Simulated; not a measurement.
# Li4Tl2Mg2, r2SCAN: a self-consistent calculation at fixed positions

Program: an electronic-structure code (development build), plane waves with its own PAW datasets. The cell is disordered. It was generated, and needn't be a real material.

## Input

Lengths are in Å, energies in eV and positions fractional. Keys for the starting density, mixing and convergence are left out.

```yaml
crystal:
  lattice:
    - [5.95601, -1.269413, 0.801976]
    - [0.84182, 5.436857, -0.071426]
    - [-0.981869, -0.405547, 4.979635]
  atoms:
    - { symbol: Li, position: [0.475263, 0.439128, 0.527698] }
    - { symbol: Li, position: [0.517357, 0.568764, 0.049124] }
    - { symbol: Li, position: [0.787623, 0.776499, 0.735182] }
    - { symbol: Li, position: [0.051139, 0.131328, 0.572065] }
    - { symbol: Tl, position: [0.191309, 0.893987, 0.984821] }
    - { symbol: Tl, position: [0.062275, 0.571853, 0.363562] }
    - { symbol: Mg, position: [0.76844, 0.159286, 0.139864] }
    - { symbol: Mg, position: [0.449133, 0.935802, 0.461067] }
kpoints:
  mp_grid: { grid: [3, 4, 4], shift: [0.0, 0.0, 0.0] }
magnetization:
  spin_polarized: false
scf:
  occupations: { method: fermi_dirac }
  lower_state_search: "off"
hamiltonian:
  pseudopotentials: { kind: paw }
  xc: r2scan
basis:
  ecutwfc: 500
```

## Result

- Free energy: -27589.6079 eV per cell, -3448.7010 eV per atom (its zero depends on the PAW datasets)
- Energy extrapolated to zero smearing: -27589.5628 eV per cell
- Valence electrons: 58
- k-points at the start of the run: 26
- Spin: not polarised

Electrons near each atom are the smooth valence density's integral over a sphere (radii in Å: Li 1.40, Tl 1.40, Mg 1.40). The spheres may overlap, only waves up to 11 Å⁻¹ are summed, and the values aren't ionic charges.

| Atom | Electrons |
|---|---|
| Li 1 | 2.66 |
| Li 2 | 2.60 |
| Li 3 | 2.72 |
| Li 4 | 2.68 |
| Tl 5 | 11.41 |
| Tl 6 | 11.38 |
| Mg 7 | 8.83 |
| Mg 8 | 8.96 |

Long-wave Fourier components of the smooth valence density, as its integral over the cell times exp(-iG·r), in electrons:

| h k l | d, Å | Re | Im |
|---|---|---|---|
| 1 0 0 | 6.124 | 4.64 | -6.84 |
| 0 1 0 | 5.451 | 9.12 | 7.93 |
| 0 0 1 | 5.048 | -1.85 | -12.3 |
| 1 -1 0 | 4.206 | -17.9 | -2.47 |
| 1 0 -1 | 3.995 | 1.86 | 5.39 |
| 0 1 -1 | 3.956 | 9.63 | -4.43 |
| 1 1 0 | 3.950 | 5.39 | -0.85 |
| 1 0 1 | 3.803 | 5.94 | -0.61 |
| 0 1 1 | 3.494 | 2.86 | 0.82 |
| 1 -1 1 | 3.333 | 8.53 | 9.68 |
| 1 1 -1 | 3.313 | 13.3 | -0.41 |
| 1 -1 -1 | 3.139 | 0.30 | -17.7 |
| 2 0 0 | 3.062 | 1.93 | -3.92 |
| 1 1 1 | 2.941 | 22.1 | -1.75 |

This state isn't known to be the ground state.
